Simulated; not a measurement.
# CSNH5, PBE: a self-consistent calculation at fixed positions

Program: an electronic-structure code (development build), plane waves with its own PAW datasets. The system is an isolated atom, molecule or cluster in a periodic box.

## Input

Lengths are in Å, energies in eV and positions fractional. Keys for the starting density, mixing and convergence are left out.

```yaml
crystal:
  lattice:
    - [13.470741, 0.0, 0.0]
    - [0.0, 14.336523, 0.0]
    - [0.0, 0.0, 12.948208]
  atoms:
    - { symbol: C, position: [0.523470348, 0.550773149, 0.470947912] }
    - { symbol: S, position: [0.499241948, 0.491801582, 0.586859683] }
    - { symbol: "N", position: [0.458878752, 0.388397255, 0.528795522] }
    - { symbol: H, position: [0.465986586, 0.538673914, 0.413140317] }
    - { symbol: H, position: [0.602885465, 0.534854094, 0.446730645] }
    - { symbol: H, position: [0.535155484, 0.626867221, 0.494058333] }
    - { symbol: H, position: [0.509143603, 0.373132779, 0.472168975] }
    - { symbol: H, position: [0.397114535, 0.406412116, 0.495702453] }
kpoints:
  mp_grid: { grid: [1, 1, 1], shift: [0.0, 0.0, 0.0] }
magnetization:
  spin_polarized: false
scf:
  occupations: { method: methfessel_paxton, width: 0.0835 }
  lower_state_search: "off"
hamiltonian:
  pseudopotentials: { kind: paw }
  xc: pbe
basis:
  ecutwfc: 420
```

## Result

- Free energy: -1616.5991 eV per cell, -202.0749 eV per atom (its zero depends on the PAW datasets)
- Energy extrapolated to zero smearing: -1616.5991 eV per cell
- Valence electrons: 20
- k-points at the start of the run: 1
- Spin: not polarised

Electrons near each atom are the smooth valence density's integral over a sphere (radii in Å: C 1.06, S 1.32, N 1.02, H 0.66). The spheres may overlap, only waves up to 11 Å⁻¹ are summed, and the values aren't ionic charges.

| Atom | Electrons |
|---|---|
| C 1 | 4.48 |
| S 2 | 5.84 |
| N 3 | 5.39 |
| H 4 | 0.87 |
| H 5 | 0.82 |
| H 6 | 0.81 |
| H 7 | 0.96 |
| H 8 | 1.06 |

Long-wave Fourier components of the smooth valence density, as its integral over the cell times exp(-iG·r), in electrons:

| h k l | d, Å | Re | Im |
|---|---|---|---|
| 0 1 0 | 14.336 | -17.3 | -2.39 |
| 1 0 0 | 13.471 | -18.8 | -0.66 |
| 0 0 1 | 12.948 | -18.1 | 2.31 |
| 1 1 0 | 9.817 | 14.8 | 2.56 |
| 1 -1 0 | 9.817 | 17.7 | -1.86 |
| 0 1 1 | 9.609 | 16.7 | 0.20 |
| 0 1 -1 | 9.609 | 14.5 | 4.37 |
| 1 0 1 | 9.335 | 17.5 | -1.58 |
| 1 0 -1 | 9.335 | 16.6 | 2.86 |
| 1 1 1 | 7.823 | -14.6 | -0.53 |
| 1 1 -1 | 7.823 | -11.8 | -4.38 |
| 1 -1 1 | 7.823 | -15.4 | 3.87 |
| 1 -1 -1 | 7.823 | -16.7 | -0.32 |
| 0 2 0 | 7.168 | 10.8 | 2.95 |

This state isn't known to be the ground state.
